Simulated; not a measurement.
# ThSb, PBE: a self-consistent calculation at fixed positions

Program: an electronic-structure code (development build), plane waves with its own PAW datasets. The cell is a known structure type with other elements put in, then strained and with its atoms displaced. It was generated, and needn't be a real material.

## Input

Lengths are in Å, energies in eV and positions fractional. Keys for the starting density, mixing and convergence are left out.

```yaml
crystal:
  lattice:
    - [0.012018, 3.242554, 3.313629]
    - [3.265586, 0.029863, 3.295785]
    - [3.275403, 3.234527, 0.020045]
  atoms:
    - { symbol: Th, position: [0.020107, 0.042033, 0.96888] }
    - { symbol: Sb, position: [0.498012, 0.480339, 0.539985] }
kpoints:
  mp_grid: { grid: [5, 5, 5], shift: [0.5, 0.5, 0.5] }
magnetization:
  spin_polarized: false
scf:
  occupations: { method: fermi_dirac, width: 0.0114 }
  lower_state_search: "off"
hamiltonian:
  pseudopotentials: { kind: paw }
  xc: pbe
basis:
  ecutwfc: 420
```

## Result

- Free energy: -19719.6200 eV per cell, -9859.8100 eV per atom (its zero depends on the PAW datasets)
- Energy extrapolated to zero smearing: -19719.6195 eV per cell
- Valence electrons: 27
- k-points at the start of the run: 63
- Spin: not polarised

Electrons near each atom are the smooth valence density's integral over a sphere (radii in Å: Th 1.40, Sb 1.40). The spheres may overlap, only waves up to 11 Å⁻¹ are summed, and the values aren't ionic charges.

| Atom | Electrons |
|---|---|
| Th 1 | 8.47 |
| Sb 2 | 13.29 |

Long-wave Fourier components of the smooth valence density, as its integral over the cell times exp(-iG·r), in electrons:

| h k l | d, Å | Re | Im |
|---|---|---|---|
| 1 1 1 | 3.789 | -5.05 | 0.13 |
| 1 0 0 | 3.770 | -5.07 | -0.84 |
| 0 0 1 | 3.758 | -4.79 | 3.72 |
| 0 1 0 | 3.743 | -5.14 | -2.76 |
| 1 1 0 | 3.295 | 13.6 | -0.41 |
| 0 1 1 | 3.264 | 13.8 | -1.51 |
| 1 0 1 | 3.223 | 13.4 | -1.92 |
| 1 2 1 | 2.320 | 8.67 | -0.81 |
| 1 0 -1 | 2.318 | 8.53 | 1.19 |
| 2 1 1 | 2.317 | 8.69 | -1.32 |
| 1 1 2 | 2.301 | 8.32 | -2.46 |
| 0 1 -1 | 2.291 | 8.03 | 1.67 |
| 1 -1 0 | 2.286 | 8.61 | -0.50 |
| 2 2 1 | 1.989 | -4.82 | -0.67 |

This state isn't known to be the ground state.
